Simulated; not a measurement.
# GeCs2F6GdInPd2, PBE: a self-consistent calculation at fixed positions

Program: an electronic-structure code (development build), plane waves with its own PAW datasets. The cell is a stack of two films. It was generated, and needn't be a real material.

## Input

Lengths are in Å, energies in eV and positions fractional. Keys for the starting density, mixing and convergence are left out.

```yaml
crystal:
  lattice:
    - [5.924245, -0.07593, 0.155439]
    - [3.027879, -4.896777, 0.166315]
    - [0.298693, -0.196584, 10.956211]
  atoms:
    - { symbol: Ge, position: [0.74299, 0.093294, 0.325884] }
    - { symbol: Cs, position: [0.146507, 0.392616, 0.476341] }
    - { symbol: Cs, position: [0.479132, 0.742557, 0.134541] }
    - { symbol: F, position: [0.90803, 0.257747, 0.215743] }
    - { symbol: F, position: [0.045753, 0.96214, 0.447898] }
    - { symbol: F, position: [0.632029, 0.991271, 0.419473] }
    - { symbol: F, position: [0.518671, 0.241989, 0.171399] }
    - { symbol: F, position: [0.66596, 0.384766, 0.428439] }
    - { symbol: F, position: [0.88983, 0.84347, 0.174672] }
    - { symbol: Gd, position: [0.757589, 0.733836, 0.788931] }
    - { symbol: In, position: [0.404747, 0.373922, 0.939961] }
    - { symbol: Pd, position: [0.463118, 0.349721, 0.721256] }
    - { symbol: Pd, position: [0.077891, 0.098538, 0.835778] }
kpoints:
  mp_grid: { grid: [4, 4, 2], shift: [0.0, 0.5, 0.0] }
magnetization:
  spin_polarized: false
scf:
  occupations: { method: fermi_dirac }
  lower_state_search: "off"
hamiltonian:
  pseudopotentials: { kind: paw }
  xc: pbe
basis:
  ecutwfc: 420
```

## Result

- Free energy: -49354.7215 eV per cell, -3796.5170 eV per atom (its zero depends on the PAW datasets)
- Energy extrapolated to zero smearing: -49354.2090 eV per cell
- Valence electrons: 141
- k-points at the start of the run: 16
- Spin: not polarised

Electrons near each atom are the smooth valence density's integral over a sphere (radii in Å: Ge 1.40, Cs 1.40, F 0.96, Gd 1.40, In 1.40, Pd 1.40). The spheres may overlap, only waves up to 11 Å⁻¹ are summed, and the values aren't ionic charges.

| Atom | Electrons |
|---|---|
| Ge 1 | 15.34 |
| Cs 2 | 6.72 |
| Cs 3 | 6.72 |
| F 4 | 6.66 |
| F 5 | 6.67 |
| F 6 | 7.06 |
| F 7 | 6.67 |
| F 8 | 6.70 |
| F 9 | 6.64 |
| Gd 10 | 15.71 |
| In 11 | 11.43 |
| Pd 12 | 17.19 |
| Pd 13 | 16.99 |

Long-wave Fourier components of the smooth valence density, as its integral over the cell times exp(-iG·r), in electrons:

| h k l | d, Å | Re | Im |
|---|---|---|---|
| 0 0 1 | 10.940 | 1.76 | 6.31 |
| 0 0 2 | 5.470 | -29.9 | 29.0 |
| 1 1 0 | 5.109 | 13.1 | 24.9 |
| 1 0 0 | 4.997 | -9.15 | 20.6 |
| 0 1 0 | 4.855 | 11.2 | -28.7 |
| 1 1 1 | 4.747 | 3.65 | -18.8 |
| 1 0 1 | 4.592 | 15.3 | -14.6 |
| 1 1 -1 | 4.520 | -10.1 | 5.27 |
| 1 0 -1 | 4.501 | -22.2 | -6.52 |
| 0 1 1 | 4.497 | -6.34 | -11.3 |
| 0 1 -1 | 4.381 | -3.17 | 19.5 |
| 1 1 2 | 3.859 | 4.08 | 0.68 |
| 1 0 2 | 3.739 | -6.95 | -7.55 |
| 0 1 2 | 3.696 | 3.64 | 19.6 |

This state isn't known to be the ground state.
